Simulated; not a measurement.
# ZrBrNi2, r2SCAN: a self-consistent calculation at fixed positions

Program: an electronic-structure code (development build), plane waves with its own PAW datasets. The cell is a known structure type with other elements put in, then strained and with its atoms displaced. It was generated, and needn't be a real material.

## Input

Lengths are in Å, energies in eV and positions fractional. Keys for the starting density, mixing and convergence are left out.

```yaml
crystal:
  lattice:
    - [0.07473, 3.112945, 3.220758]
    - [3.284087, 0.025383, 3.270105]
    - [3.37131, 3.249514, -0.061839]
  atoms:
    - { symbol: Zr, position: [0.533007, 0.496756, 0.432413] }
    - { symbol: Br, position: [0.044, 0.013756, 0.922452] }
    - { symbol: Ni, position: [0.248159, 0.294963, 0.24168] }
    - { symbol: Ni, position: [0.735462, 0.808549, 0.78688] }
kpoints:
  mp_grid: { grid: [5, 5, 5], shift: [0.5, 0.5, 0.0] }
magnetization:
  spin_polarized: false
scf:
  occupations: { method: fermi_dirac }
  lower_state_search: "off"
hamiltonian:
  pseudopotentials: { kind: paw }
  xc: r2scan
basis:
  ecutwfc: 500
```

## Result

- Free energy: -18676.6412 eV per cell, -4669.1603 eV per atom (its zero depends on the PAW datasets)
- Energy extrapolated to zero smearing: -18676.5978 eV per cell
- Valence electrons: 55
- k-points at the start of the run: 63
- Spin: not polarised

Electrons near each atom are the smooth valence density's integral over a sphere (radii in Å: Zr 1.40, Br 1.40, Ni 1.38). The spheres may overlap, only waves up to 11 Å⁻¹ are summed, and the values aren't ionic charges.

| Atom | Electrons |
|---|---|
| Zr 1 | 10.02 |
| Br 2 | 6.16 |
| Ni 3 | 17.59 |
| Ni 4 | 17.67 |

Long-wave Fourier components of the smooth valence density, as its integral over the cell times exp(-iG·r), in electrons:

| h k l | d, Å | Re | Im |
|---|---|---|---|
| 0 0 1 | 3.857 | 0.93 | -1.67 |
| 1 1 1 | 3.759 | -7.36 | 0.26 |
| 0 1 0 | 3.720 | -2.27 | -0.91 |
| 1 0 0 | 3.643 | -4.57 | 0.41 |
| 0 1 1 | 3.287 | -16.8 | 15.4 |
| 1 1 0 | 3.275 | -18.1 | 5.37 |
| 1 0 1 | 3.164 | -18.8 | 3.06 |
| 1 1 2 | 2.339 | 24.9 | -6.54 |
| 1 0 -1 | 2.323 | 27.3 | -0.15 |
| 1 2 1 | 2.317 | 23.2 | -13.6 |
| 0 1 -1 | 2.316 | 27.7 | -7.85 |
| 2 1 1 | 2.237 | 26.9 | -7.09 |
| 1 -1 0 | 2.225 | 26.1 | 7.29 |
| 0 1 2 | 2.011 | -7.47 | 1.44 |

This state isn't known to be the ground state.
